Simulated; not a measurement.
# MnBa2TeO6H, r2SCAN: a self-consistent calculation at fixed positions

Program: an electronic-structure code (development build), plane waves with its own PAW datasets. The cell is a crystal's, with a point defect. It was generated, and needn't be a real material.

## Input

Lengths are in Å, energies in eV and positions fractional. Keys for the starting density, mixing and convergence are left out.

```yaml
crystal:
  lattice:
    - [2.894382, 1.669643, 4.750294]
    - [-2.983075, 1.769897, 4.769169]
    - [0.042476, -3.415306, 4.751157]
  atoms:
    - { symbol: Mn, position: [0.999833, 0.009092, 0.993851] }
    - { symbol: Ba, position: [0.241259, 0.255304, 0.257779] }
    - { symbol: Ba, position: [0.748797, 0.748892, 0.752474] }
    - { symbol: Te, position: [0.486616, 0.51186, 0.496716] }
    - { symbol: O, position: [0.742065, 0.739368, 0.262123] }
    - { symbol: O, position: [0.265346, 0.716865, 0.733723] }
    - { symbol: O, position: [0.73667, 0.2775, 0.731698] }
    - { symbol: O, position: [0.742077, 0.268486, 0.266276] }
    - { symbol: O, position: [0.274381, 0.263634, 0.727594] }
    - { symbol: O, position: [0.272996, 0.734219, 0.25662] }
    - { symbol: H, position: [0.258985, 0.715459, 0.95367] }
kpoints:
  mp_grid: { grid: [4, 4, 4], shift: [0.5, 0.5, 0.0] }
magnetization:
  spin_polarized: false
scf:
  occupations: { method: fermi_dirac }
  lower_state_search: "off"
hamiltonian:
  pseudopotentials: { kind: paw }
  xc: r2scan
basis:
  ecutwfc: 500
```

## Result

- Free energy: -26256.2833 eV per cell, -2386.9348 eV per atom (its zero depends on the PAW datasets)
- Energy extrapolated to zero smearing: -26256.2080 eV per cell
- Valence electrons: 88
- k-points at the start of the run: 32
- Spin: not polarised

Electrons near each atom are the smooth valence density's integral over a sphere (radii in Å: Mn 1.40, Ba 1.40, Te 1.40, O 0.95, H 0.66). The spheres may overlap, only waves up to 11 Å⁻¹ are summed, and the values aren't ionic charges.

| Atom | Electrons |
|---|---|
| Mn 1 | 14.35 |
| Ba 2 | 7.37 |
| Ba 3 | 7.37 |
| Te 4 | 15.31 |
| O 5 | 5.70 |
| O 6 | 5.89 |
| O 7 | 5.71 |
| O 8 | 5.74 |
| O 9 | 5.76 |
| O 10 | 5.77 |
| H 11 | 0.72 |

Long-wave Fourier components of the smooth valence density, as the integral over the cell of the density times exp(-iG·r), in electrons:

| h k l | d, Å | Re | Im |
|---|---|---|---|
| 0 1 0 | 4.876 | -4.10 | 0.84 |
| 0 0 1 | 4.825 | -2.19 | 0.31 |
| 1 1 1 | 4.757 | -2.11 | -0.30 |
| 1 0 0 | 4.735 | -2.38 | -1.51 |
| 1 0 1 | 4.175 | 23.4 | 0.42 |
| 1 1 0 | 4.173 | 23.8 | -0.49 |
| 0 1 1 | 4.116 | 23.2 | 0.13 |
| 0 1 -1 | 3.002 | 17.5 | 0.32 |
| 1 2 1 | 2.947 | 17.1 | -1.67 |
| 1 -1 0 | 2.937 | 16.6 | 2.54 |
| 1 1 2 | 2.925 | 17.7 | 0.54 |
| 1 0 -1 | 2.914 | 16.8 | 0.35 |
| 2 1 1 | 2.904 | 16.9 | 1.65 |
| 1 2 0 | 2.545 | 0.08 | -0.18 |

This state isn't known to be the ground state. Spin polarisation was switched off, and a magnetic state may lie much lower.
